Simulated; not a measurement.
# I4Tl2Ag2, PBE: a self-consistent calculation at fixed positions

Program: an electronic-structure code (development build), plane waves with its own PAW datasets. The cell matches entry 1509391 of the Crystallography Open Database, at 0.999 times its volume per atom.

## Input

Lengths are in Å, energies in eV and positions fractional. Keys for the starting density, mixing and convergence are left out.

```yaml
crystal:
  lattice:
    - [-4.168387, 4.168387, 3.828519]
    - [4.168387, -4.168387, 3.828519]
    - [4.168387, 4.168387, -3.828519]
  atoms:
    - { symbol: I, position: [0.682, 0.182, 0.864] }
    - { symbol: I, position: [0.182, 0.318, 0.5] }
    - { symbol: I, position: [0.318, 0.818, 0.136] }
    - { symbol: I, position: [0.818, 0.682, 0.5] }
    - { symbol: Tl, position: [0.25, 0.25, 0.0] }
    - { symbol: Tl, position: [0.75, 0.75, 0.0] }
    - { symbol: Ag, position: [0.25, 0.75, 0.5] }
    - { symbol: Ag, position: [0.75, 0.25, 0.5] }
kpoints:
  mp_grid: { grid: [3, 3, 3], shift: [0.0, 0.0, 0.0] }
magnetization:
  spin_polarized: false
scf:
  occupations: { method: fermi_dirac }
  lower_state_search: "off"
hamiltonian:
  pseudopotentials: { kind: paw }
  xc: pbe
basis:
  ecutwfc: 420
```

## Result

- Free energy: -68124.5459 eV per cell, -8515.5682 eV per atom (its zero depends on the PAW datasets)
- Energy extrapolated to zero smearing: -68124.5459 eV per cell
- Valence electrons: 132
- k-points at the start of the run: 6
- Spin: not polarised

Electrons near each atom are the smooth valence density's integral over a sphere (radii in Å: I 1.40, Tl 1.40, Ag 1.40). The spheres may overlap, only waves up to 11 Å⁻¹ are summed, and the values aren't ionic charges.

| Atom | Electrons |
|---|---|
| I 1 | 15.08 |
| I 2 | 15.08 |
| I 3 | 15.08 |
| I 4 | 15.08 |
| Tl 5 | 11.12 |
| Tl 6 | 11.12 |
| Ag 7 | 17.95 |
| Ag 8 | 17.95 |

Long-wave Fourier components of the smooth valence density, as its integral over the cell times exp(-iG·r), in electrons:

| h k l | d, Å | Re | Im |
|---|---|---|---|
| 0 0 1 | 5.895 | -22.5 | 0.00 |
| 1 -1 0 | 5.895 | -22.5 | 0.00 |
| 1 -1 1 | 4.168 | 15.0 | 0.00 |
| 1 -1 -1 | 4.168 | 15.0 | 0.00 |
| 1 1 -1 | 3.829 | 2.23 | 0.00 |
| 2 -1 0 | 3.352 | 30.3 | 0.00 |
| 2 -1 -1 | 3.352 | -30.3 | 0.00 |
| 0 1 1 | 3.352 | 30.3 | 0.00 |
| 0 1 -2 | 3.352 | -30.3 | 0.00 |
| 1 0 1 | 3.352 | -30.3 | 0.00 |
| 1 0 -2 | 3.352 | 30.3 | 0.00 |
| 1 -2 0 | 3.352 | -30.3 | 0.00 |
| 1 -2 1 | 3.352 | 30.3 | 0.00 |
| 2 0 -1 | 3.211 | 4.36 | 0.00 |

This state isn't known to be the ground state.
